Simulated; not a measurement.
# Ho2SeO2, HSE06: a self-consistent calculation at fixed positions

Program: an electronic-structure code (development build), plane waves with its own PAW datasets. The cell is a known structure type with other elements put in, at an estimated volume. It was generated, and needn't be a real material.

## Input

Lengths are in Å, energies in eV and positions fractional. Keys for the starting density, mixing and convergence are left out.

```yaml
crystal:
  lattice:
    - [1.901589, 3.293646, 0.0]
    - [-1.901589, 3.293646, 0.0]
    - [0.0, 0.0, 6.627874]
  atoms:
    - { symbol: Ho, position: [0.3333, 0.3334, 0.2818] }
    - { symbol: Ho, position: [0.6667, 0.6666, 0.7182] }
    - { symbol: Se, position: [0.0, 0.0, 0.0] }
    - { symbol: O, position: [0.3333, 0.3334, 0.629] }
    - { symbol: O, position: [0.6667, 0.6666, 0.371] }
kpoints:
  mp_grid: { grid: [3, 3, 2], shift: [0, 0, 0] }
magnetization:
  spin_polarized: false
scf:
  occupations: { method: fermi_dirac }
hamiltonian:
  pseudopotentials: { kind: paw }
  xc: hse06
basis:
  ecutwfc: 420
```

## Result

The hybrid ran on the mesh above. Its free energy and density were then corrected to a 6×6×3 mesh, by adding the change that a PBE run showed between the two meshes.

- Free energy: -29245.1496 eV per cell, -5849.0299 eV per atom (its zero depends on the PAW datasets)
- Valence electrons: 70
- Spin: not polarised

Electrons near each atom are the smooth valence density's integral over a sphere (radii in Å: Ho 1.40, Se 1.40, O 0.95). The spheres may overlap, only waves up to 11 Å⁻¹ are summed, and the values aren't ionic charges.

| Atom | Electrons |
|---|---|
| Ho 1 | 18.89 |
| Ho 2 | 18.89 |
| Se 3 | 15.35 |
| O 4 | 5.76 |
| O 5 | 5.76 |

Long-wave Fourier components of the smooth valence density, as its integral over the cell times exp(-iG·r), in electrons:

| h k l | d, Å | Re | Im |
|---|---|---|---|
| 0 0 1 | 6.628 | -0.59 | 0.00 |
| 0 0 2 | 3.314 | -15.2 | 0.00 |
| 0 1 0 | 3.294 | -7.58 | 0.00 |
| 1 0 0 | 3.294 | -7.56 | -0.01 |
| 1 1 0 | 3.294 | -7.56 | -0.01 |
| 0 1 1 | 2.950 | -0.15 | 0.00 |
| 0 1 -1 | 2.950 | 33.5 | 0.00 |
| 1 0 1 | 2.950 | -0.17 | -0.01 |
| 1 0 -1 | 2.950 | 33.5 | 0.00 |
| 1 1 1 | 2.950 | 33.5 | 0.00 |
| 1 1 -1 | 2.950 | -0.17 | -0.01 |
| 0 1 2 | 2.336 | 20.3 | 0.00 |
| 0 1 -2 | 2.336 | 18.3 | 0.00 |
| 1 0 2 | 2.336 | 20.3 | -0.01 |

This state isn't known to be the ground state.
